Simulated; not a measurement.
# CuF3K, r2SCAN: a self-consistent calculation at fixed positions

Program: an electronic-structure code (development build), plane waves with its own PAW datasets. The cell is a known structure type with other elements put in, at an estimated volume. It was generated, and needn't be a real material.

## Input

Lengths are in Å, energies in eV and positions fractional. Keys for the starting density, mixing and convergence are left out.

```yaml
crystal:
  lattice:
    - [4.14718099, 0.0, 0.0]
    - [0.0, 4.14718099, 0.0]
    - [0.0, 0.0, 4.14718099]
  atoms:
    - { symbol: Cu, position: [0.0, 0.0, 0.0], spin: 1.0 }
    - { symbol: F, position: [0.5, 0.0, 0.0] }
    - { symbol: F, position: [0.0, 0.5, 0.0] }
    - { symbol: F, position: [0.0, 0.0, 0.5] }
    - { symbol: K, position: [0.5, 0.5, 0.5] }
kpoints:
  mp_grid: { grid: [4, 4, 4], shift: [0.0, 0.0, 0.0] }
magnetization:
  spin_polarized: true
scf:
  occupations: { method: fermi_dirac, width: 0.0743 }
hamiltonian:
  pseudopotentials: { kind: paw }
  xc: r2scan
basis:
  ecutwfc: 500
```

## Result

- Free energy: -10605.9532 eV per cell, -2121.1906 eV per atom (its zero depends on the PAW datasets)
- Energy extrapolated to zero smearing: -10605.9354 eV per cell
- Valence electrons: 49
- k-points at the start of the run: 10
- Spin: collinear
- Total spin moment of the cell: about 1.0 μB

Electrons near each atom are the smooth valence density's integral over a sphere (radii in Å: Cu 1.40, F 0.96, K 1.40). The spheres may overlap, only waves up to 11 Å⁻¹ are summed, and the values aren't ionic charges. The spin moments are the program's own, from other spheres that don't overlap.

| Atom | Electrons | Spin moment, μB |
|---|---|---|
| Cu 1 | 18.33 | 0.77 |
| F 2 | 6.71 | 0.08 |
| F 3 | 6.71 | 0.08 |
| F 4 | 6.71 | 0.08 |
| K 5 | 7.83 | 0.00 |

Long-wave Fourier components of the smooth valence density, as the integral over the cell of the density times exp(-iG·r), in electrons:

| h k l | d, Å | Re | Im |
|---|---|---|---|
| 0 0 1 | 4.147 | 15.9 | 0.00 |
| 0 1 0 | 4.147 | 15.9 | 0.00 |
| 1 0 0 | 4.147 | 15.9 | 0.00 |
| 0 1 1 | 2.933 | 13.7 | 0.00 |
| 0 1 -1 | 2.933 | 13.7 | 0.00 |
| 1 0 1 | 2.933 | 13.7 | 0.00 |
| 1 0 -1 | 2.933 | 13.7 | 0.00 |
| 1 1 0 | 2.933 | 13.7 | 0.00 |
| 1 -1 0 | 2.933 | 13.7 | 0.00 |
| 1 1 1 | 2.394 | -5.30 | 0.00 |
| 1 1 -1 | 2.394 | -5.30 | 0.00 |
| 1 -1 1 | 2.394 | -5.30 | 0.00 |
| 1 -1 -1 | 2.394 | -5.30 | 0.00 |
| 0 0 2 | 2.074 | 27.3 | 0.00 |

This state isn't known to be the ground state.
